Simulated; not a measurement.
# Ba2Ag2Bi2H, r2SCAN: a self-consistent calculation at fixed positions

Program: an electronic-structure code (development build), plane waves with its own PAW datasets. The cell is a crystal's, with a point defect. It was generated, and needn't be a real material.

## Input

Lengths are in Å, energies in eV and positions fractional. Keys for the starting density, mixing and convergence are left out.

```yaml
crystal:
  lattice:
    - [5.093889, -0.010177, -0.002447]
    - [-2.555758, 4.426347, 0.000673]
    - [-0.004517, -0.001174, 9.429937]
  atoms:
    - { symbol: Ba, position: [0.036318, 0.013135, 0.991864] }
    - { symbol: Ba, position: [0.986151, 0.011751, 0.495776] }
    - { symbol: Ag, position: [0.329496, 0.688502, 0.259417] }
    - { symbol: Ag, position: [0.661768, 0.311077, 0.748662] }
    - { symbol: Bi, position: [0.345765, 0.670009, 0.749314] }
    - { symbol: Bi, position: [0.654638, 0.302613, 0.256288] }
    - { symbol: H, position: [0.923073, 0.454867, 0.579834] }
kpoints:
  mp_grid: { grid: [4, 4, 2], shift: [0.0, 0.0, 0.5] }
magnetization:
  spin_polarized: false
scf:
  occupations: { method: fermi_dirac }
  lower_state_search: "off"
hamiltonian:
  pseudopotentials: { kind: paw }
  xc: r2scan
basis:
  ecutwfc: 500
```

## Result

- Free energy: -51978.2936 eV per cell, -7425.4705 eV per atom (its zero depends on the PAW datasets)
- Energy extrapolated to zero smearing: -51978.2398 eV per cell
- Valence electrons: 89
- k-points at the start of the run: 16
- Spin: not polarised

Electrons near each atom are the smooth valence density's integral over a sphere (radii in Å: Ba 1.40, Ag 1.40, Bi 1.40, H 0.66). The spheres may overlap, only waves up to 11 Å⁻¹ are summed, and the values aren't ionic charges.

| Atom | Electrons |
|---|---|
| Ba 1 | 7.32 |
| Ba 2 | 7.34 |
| Ag 3 | 18.03 |
| Ag 4 | 18.06 |
| Bi 5 | 12.92 |
| Bi 6 | 12.95 |
| H 7 | 0.61 |

Long-wave Fourier components of the smooth valence density, as its integral over the cell times exp(-iG·r), in electrons:

| h k l | d, Å | Re | Im |
|---|---|---|---|
| 0 0 1 | 9.430 | -2.72 | 0.70 |
| 0 0 2 | 4.715 | -41.7 | 2.63 |
| 1 -1 0 | 4.421 | -20.2 | 0.35 |
| 0 1 0 | 4.421 | -10.0 | -2.01 |
| 1 0 0 | 4.406 | -16.1 | -0.73 |
| 1 -1 -1 | 4.004 | -4.73 | -3.60 |
| 0 1 -1 | 4.003 | -7.87 | 1.64 |
| 0 1 1 | 4.003 | 10.3 | -2.04 |
| 1 -1 1 | 4.002 | 7.94 | 0.14 |
| 1 0 -1 | 3.993 | 8.88 | -1.36 |
| 1 0 1 | 3.990 | -9.03 | -1.90 |
| 1 -1 -2 | 3.226 | 33.2 | -0.30 |
| 0 1 -2 | 3.225 | 25.1 | -0.56 |
| 0 1 2 | 3.225 | 22.9 | 0.41 |

This state isn't known to be the ground state.
